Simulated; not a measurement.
# Si2Al2Sr3, PBE: a self-consistent calculation at fixed positions

Program: an electronic-structure code (development build), plane waves with its own PAW datasets. The cell is strained, with displaced atoms. It was generated, and needn't be a real material.

## Input

Lengths are in Å, energies in eV and positions fractional. Keys for the starting density, mixing and convergence are left out.

```yaml
crystal:
  lattice:
    - [-0.09399, 0.012766, 4.566731]
    - [3.991812, 0.011334, -0.079283]
    - [2.069343, 9.333616, -2.297884]
  atoms:
    - { symbol: Si, position: [0.377767, 0.646057, 0.72164] }
    - { symbol: Si, position: [0.696356, 0.402288, 0.275222] }
    - { symbol: Al, position: [0.416547, 0.114193, 0.849005] }
    - { symbol: Al, position: [0.590654, 0.912744, 0.140617] }
    - { symbol: Sr, position: [0.971597, 0.477826, 0.013072] }
    - { symbol: Sr, position: [0.2101, 0.841366, 0.375968] }
    - { symbol: Sr, position: [0.833018, 0.174947, 0.61992] }
kpoints:
  mp_grid: { grid: [4, 5, 2], shift: [0.0, 0.0, 0.5] }
magnetization:
  spin_polarized: false
scf:
  occupations: { method: gaussian, width: 0.1967 }
  lower_state_search: "off"
hamiltonian:
  pseudopotentials: { kind: paw }
  xc: pbe
basis:
  ecutwfc: 420
```

## Result

- Free energy: -12980.4995 eV per cell, -1854.3571 eV per atom (its zero depends on the PAW datasets)
- Energy extrapolated to zero smearing: -12980.4651 eV per cell
- Valence electrons: 44
- k-points at the start of the run: 20
- Spin: not polarised

Electrons near each atom are the smooth valence density's integral over a sphere (radii in Å: Si 1.40, Al 1.40, Sr 1.40). The spheres may overlap, only waves up to 11 Å⁻¹ are summed, and the values aren't ionic charges.

| Atom | Electrons |
|---|---|
| Si 1 | 3.50 |
| Si 2 | 3.52 |
| Al 3 | 2.36 |
| Al 4 | 2.38 |
| Sr 5 | 8.13 |
| Sr 6 | 8.14 |
| Sr 7 | 8.13 |

Long-wave Fourier components of the smooth valence density, as its integral over the cell times exp(-iG·r), in electrons:

| h k l | d, Å | Re | Im |
|---|---|---|---|
| 0 0 1 | 9.334 | -2.01 | -0.82 |
| 0 0 2 | 4.667 | 1.67 | -1.27 |
| 1 0 0 | 4.439 | 6.60 | 1.19 |
| 1 0 -1 | 4.428 | 5.20 | 2.02 |
| 0 1 1 | 3.906 | -3.03 | -0.25 |
| 0 1 0 | 3.897 | -0.95 | -0.85 |
| 1 0 1 | 3.690 | -1.58 | 1.12 |
| 1 0 -2 | 3.670 | -2.69 | 2.95 |
| 0 1 2 | 3.367 | -10.7 | -0.05 |
| 0 1 -1 | 3.349 | -12.6 | -0.91 |
| 0 0 3 | 3.111 | 11.4 | -1.02 |
| 1 -1 -1 | 3.066 | 6.00 | -1.74 |
| 1 1 0 | 2.945 | 5.50 | -3.74 |
| 1 -1 -2 | 2.913 | -12.7 | -0.06 |

This state isn't known to be the ground state.
